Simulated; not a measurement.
# Bi4Pt6S4, a composed functional: a self-consistent calculation at fixed positions

Program: an electronic-structure code (development build), plane waves with its own PAW datasets. The cell matches entry 7128637 of the Crystallography Open Database, at 1.005 times its volume per atom.

## Input

Lengths are in Å, energies in eV and positions fractional. Keys for the starting density, mixing and convergence are left out.

```yaml
crystal:
  lattice:
    - [-4.213046, 4.213046, 4.213046]
    - [4.213046, -4.213046, 4.213046]
    - [4.213046, 4.213046, -4.213046]
  atoms:
    - { symbol: Bi, position: [0.5, 0.0, 0.4864] }
    - { symbol: Bi, position: [0.0136, 0.0136, 0.0136] }
    - { symbol: Bi, position: [0.0, 0.4864, 0.5] }
    - { symbol: Bi, position: [0.4864, 0.5, 0.0] }
    - { symbol: Pt, position: [0.25, 0.5367, 0.2867] }
    - { symbol: Pt, position: [0.75, 0.9633, 0.2133] }
    - { symbol: Pt, position: [0.2867, 0.25, 0.5367] }
    - { symbol: Pt, position: [0.2133, 0.75, 0.9633] }
    - { symbol: Pt, position: [0.5367, 0.2867, 0.25] }
    - { symbol: Pt, position: [0.9633, 0.2133, 0.75] }
    - { symbol: S, position: [0.9484, 0.5, 0.0] }
    - { symbol: S, position: [0.0, 0.9484, 0.5] }
    - { symbol: S, position: [0.5516, 0.5516, 0.5516] }
    - { symbol: S, position: [0.5, 0.0, 0.9484] }
kpoints:
  mp_grid: { grid: [3, 3, 3], shift: [0.0, 0.0, 0.0] }
magnetization:
  spin_polarized: false
scf:
  occupations: { method: fermi_dirac }
  lower_state_search: "off"
hamiltonian:
  pseudopotentials: { kind: paw }
  xc:
    exchange: { pbe: { weight: 1.0, kappa: 0.712, mu: 0.1903 } }
    correlation: pbe
basis:
  ecutwfc: 420
```

## Result

- Free energy: -127804.0886 eV per cell, -9128.8635 eV per atom (its zero depends on the PAW datasets)
- Energy extrapolated to zero smearing: -127804.0312 eV per cell
- Valence electrons: 192
- k-points at the start of the run: 4
- Spin: not polarised

Electrons near each atom are the smooth valence density's integral over a sphere (radii in Å: Bi 1.40, Pt 1.40, S 1.32). The spheres may overlap, only waves up to 11 Å⁻¹ are summed, and the values aren't ionic charges.

| Atom | Electrons |
|---|---|
| Bi 1 | 12.77 |
| Bi 2 | 12.77 |
| Bi 3 | 12.77 |
| Bi 4 | 12.77 |
| Pt 5 | 17.12 |
| Pt 6 | 17.12 |
| Pt 7 | 17.12 |
| Pt 8 | 17.12 |
| Pt 9 | 17.12 |
| Pt 10 | 17.12 |
| S 11 | 5.53 |
| S 12 | 5.53 |
| S 13 | 5.53 |
| S 14 | 5.53 |

Long-wave Fourier components of the smooth valence density, as its integral over the cell times exp(-iG·r), in electrons:

| h k l | d, Å | Re | Im |
|---|---|---|---|
| 0 0 1 | 5.958 | 0.00 | -22.4 |
| 0 1 0 | 5.958 | 0.00 | -22.4 |
| 0 1 -1 | 5.958 | 0.00 | 22.4 |
| 1 0 0 | 5.958 | 0.00 | -22.4 |
| 1 0 -1 | 5.958 | 0.00 | -22.4 |
| 1 -1 0 | 5.958 | 0.00 | 22.4 |
| 1 1 -1 | 4.213 | 2.19 | 0.00 |
| 1 -1 1 | 4.213 | 2.19 | 0.00 |
| 1 -1 -1 | 4.213 | 2.19 | 0.00 |
| 0 1 1 | 3.440 | 10.1 | 25.8 |
| 0 1 -2 | 3.440 | 10.1 | 25.8 |
| 0 2 -1 | 3.440 | -10.1 | 25.8 |
| 1 0 1 | 3.440 | 10.1 | 25.8 |
| 1 0 -2 | 3.440 | -10.1 | -25.8 |

This state isn't known to be the ground state.
